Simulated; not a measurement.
# Bi2Nb6, PBE with spin-orbit coupling: a self-consistent calculation at fixed positions

Program: an electronic-structure code (development build), plane waves with its own PAW datasets. The cell is a known structure type with other elements put in, at an estimated volume. It was generated, and needn't be a real material.

## Input

Lengths are in Å, energies in eV and positions fractional. Keys for the starting density, mixing and convergence are left out.

```yaml
crystal:
  lattice:
    - [5.354336, 0.0, 0.0]
    - [0.0, 5.354336, 0.0]
    - [0.0, 0.0, 5.354336]
  atoms:
    - { symbol: Bi, position: [0.0, 0.0, 0.0] }
    - { symbol: Bi, position: [0.5, 0.5, 0.5] }
    - { symbol: Nb, position: [0.25, 0.0, 0.5], spin: 1, spin_axis: [0.0, 0.0, 1.0] }
    - { symbol: Nb, position: [0.5, 0.75, 0.0], spin: 1, spin_axis: [0.0, 0.0, 1.0] }
    - { symbol: Nb, position: [0.75, 0.0, 0.5], spin: 1, spin_axis: [0.0, 0.0, 1.0] }
    - { symbol: Nb, position: [0.5, 0.25, 0.0], spin: 1, spin_axis: [0.0, 0.0, 1.0] }
    - { symbol: Nb, position: [0.0, 0.5, 0.75], spin: 1, spin_axis: [0.0, 0.0, 1.0] }
    - { symbol: Nb, position: [0.0, 0.5, 0.25], spin: 1, spin_axis: [0.0, 0.0, 1.0] }
kpoints:
  mp_grid: { grid: [4, 4, 4], shift: [0.5, 0.5, 0.5] }
magnetization:
  noncollinear: true
  spin_orbit: true
scf:
  occupations: { method: fermi_dirac }
hamiltonian:
  pseudopotentials: { kind: paw_fr }
  xc: pbe
basis:
  ecutwfc: 420
```

## Result

- Free energy: -52196.1744 eV per cell, -6524.5218 eV per atom (its zero depends on the PAW datasets)
- Energy extrapolated to zero smearing: -52196.1091 eV per cell
- Valence electrons: 108
- k-points at the start of the run: 6
- Spin: spinor wavefunctions, with every site's spin moment under 0.01 μB

Electrons near each atom are the smooth valence density's integral over a sphere (radii in Å: Bi 1.40, Nb 1.40). The spheres may overlap, only waves up to 11 Å⁻¹ are summed, and the values aren't ionic charges.

| Atom | Electrons |
|---|---|
| Bi 1 | 13.19 |
| Bi 2 | 13.19 |
| Nb 3 | 11.44 |
| Nb 4 | 11.44 |
| Nb 5 | 11.44 |
| Nb 6 | 11.44 |
| Nb 7 | 11.44 |
| Nb 8 | 11.44 |

Long-wave Fourier components of the smooth valence density, as the integral over the cell of the density times exp(-iG·r), in electrons:

| h k l | d, Å | Re | Im |
|---|---|---|---|
| 0 1 1 | 3.786 | 2.51 | 0.00 |
| 0 1 -1 | 3.786 | 2.51 | 0.00 |
| 1 0 1 | 3.786 | 2.51 | 0.00 |
| 1 0 -1 | 3.786 | 2.51 | 0.00 |
| 1 1 0 | 3.786 | 2.51 | 0.00 |
| 1 -1 0 | 3.786 | 2.51 | 0.00 |
| 0 0 2 | 2.677 | 25.8 | 0.00 |
| 0 2 0 | 2.677 | 25.8 | 0.00 |
| 2 0 0 | 2.677 | 25.8 | 0.00 |
| 0 1 2 | 2.394 | 20.0 | 0.00 |
| 0 1 -2 | 2.394 | 20.0 | 0.00 |
| 0 2 1 | 2.394 | -20.0 | 0.00 |
| 0 2 -1 | 2.394 | -20.0 | 0.00 |
| 1 0 2 | 2.394 | -20.0 | 0.00 |

This state isn't known to be the ground state.
